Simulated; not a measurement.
# Ag5Mg5As5, r2SCAN: a self-consistent calculation at fixed positions

Program: an electronic-structure code (development build), plane waves with its own PAW datasets. The cell is a slab in vacuum. It was generated, and needn't be a real material.

## Input

Lengths are in Å, energies in eV and positions fractional. Keys for the starting density, mixing and convergence are left out.

```yaml
crystal:
  lattice:
    - [4.591682, 0.0, 0.0]
    - [2.253676, -3.836001, 0.0]
    - [0.0, 0.0, 33.08398174]
  atoms:
    - { symbol: Ag, position: [0.427441, 0.400386, 0.28531365] }
    - { symbol: Ag, position: [0.745401, 0.697462, 0.39400464] }
    - { symbol: Ag, position: [0.07528, 0.001317, 0.50272048] }
    - { symbol: Ag, position: [0.404798, 0.289376, 0.60868498] }
    - { symbol: Ag, position: [0.721122, 0.610002, 0.71672521] }
    - { symbol: Mg, position: [0.088723, 0.074437, 0.25692192] }
    - { symbol: Mg, position: [0.412224, 0.359548, 0.36323184] }
    - { symbol: Mg, position: [0.736831, 0.675688, 0.47295668] }
    - { symbol: Mg, position: [0.06848, 0.971565, 0.58208687] }
    - { symbol: Mg, position: [0.414564, 0.251251, 0.69008141] }
    - { symbol: As, position: [0.746225, 0.728801, 0.31237981] }
    - { symbol: As, position: [0.075977, 0.015432, 0.42147873] }
    - { symbol: As, position: [0.404948, 0.320927, 0.52830638] }
    - { symbol: As, position: [0.736833, 0.601614, 0.63710557] }
    - { symbol: As, position: [0.05177, 0.920934, 0.74307808] }
kpoints:
  mp_grid: { grid: [5, 5, 1], shift: [0.5, 0.5, 0.0] }
magnetization:
  spin_polarized: false
scf:
  occupations: { method: fermi_dirac }
  lower_state_search: "off"
hamiltonian:
  pseudopotentials: { kind: paw }
  xc: r2scan
efield:
  axis: 3
  dipole_correction: true
basis:
  ecutwfc: 500
```

## Result

- Free energy: -71975.6620 eV per cell, -4798.3775 eV per atom (its zero depends on the PAW datasets)
- Energy extrapolated to zero smearing: -71975.5608 eV per cell
- Valence electrons: 220
- k-points at the start of the run: 13
- Spin: not polarised

Electrons near each atom are the smooth valence density's integral over a sphere (radii in Å: Ag 1.40, Mg 1.40, As 1.40). The spheres may overlap, only waves up to 11 Å⁻¹ are summed, and the values aren't ionic charges.

| Atom | Electrons |
|---|---|
| Ag 1 | 18.17 |
| Ag 2 | 18.21 |
| Ag 3 | 18.23 |
| Ag 4 | 18.22 |
| Ag 5 | 18.16 |
| Mg 6 | 8.75 |
| Mg 7 | 8.84 |
| Mg 8 | 8.83 |
| Mg 9 | 8.85 |
| Mg 10 | 8.86 |
| As 11 | 14.01 |
| As 12 | 14.01 |
| As 13 | 14.03 |
| As 14 | 14.00 |
| As 15 | 13.81 |

Long-wave Fourier components of the smooth valence density, as its integral over the cell times exp(-iG·r), in electrons:

| h k l | d, Å | Re | Im |
|---|---|---|---|
| 0 0 1 | 33.084 | -130 | 3.65 |
| 0 0 2 | 16.542 | -16.6 | 0.12 |
| 0 0 3 | 11.028 | 43.0 | -2.88 |
| 0 0 4 | 8.271 | 18.2 | -1.83 |
| 0 0 5 | 6.617 | -27.4 | 3.74 |
| 0 0 6 | 5.514 | -20.6 | 3.03 |
| 0 0 7 | 4.726 | 23.0 | -4.40 |
| 0 0 8 | 4.136 | 35.4 | -9.28 |
| 1 0 0 | 3.959 | -5.31 | 7.75 |
| 1 0 1 | 3.931 | -0.61 | 1.69 |
| 1 0 -1 | 3.931 | 4.04 | -4.11 |
| 1 1 0 | 3.921 | -2.19 | -0.68 |
| 1 1 1 | 3.894 | 8.78 | 0.38 |
| 1 1 -1 | 3.894 | -2.29 | -0.86 |

This state isn't known to be the ground state.
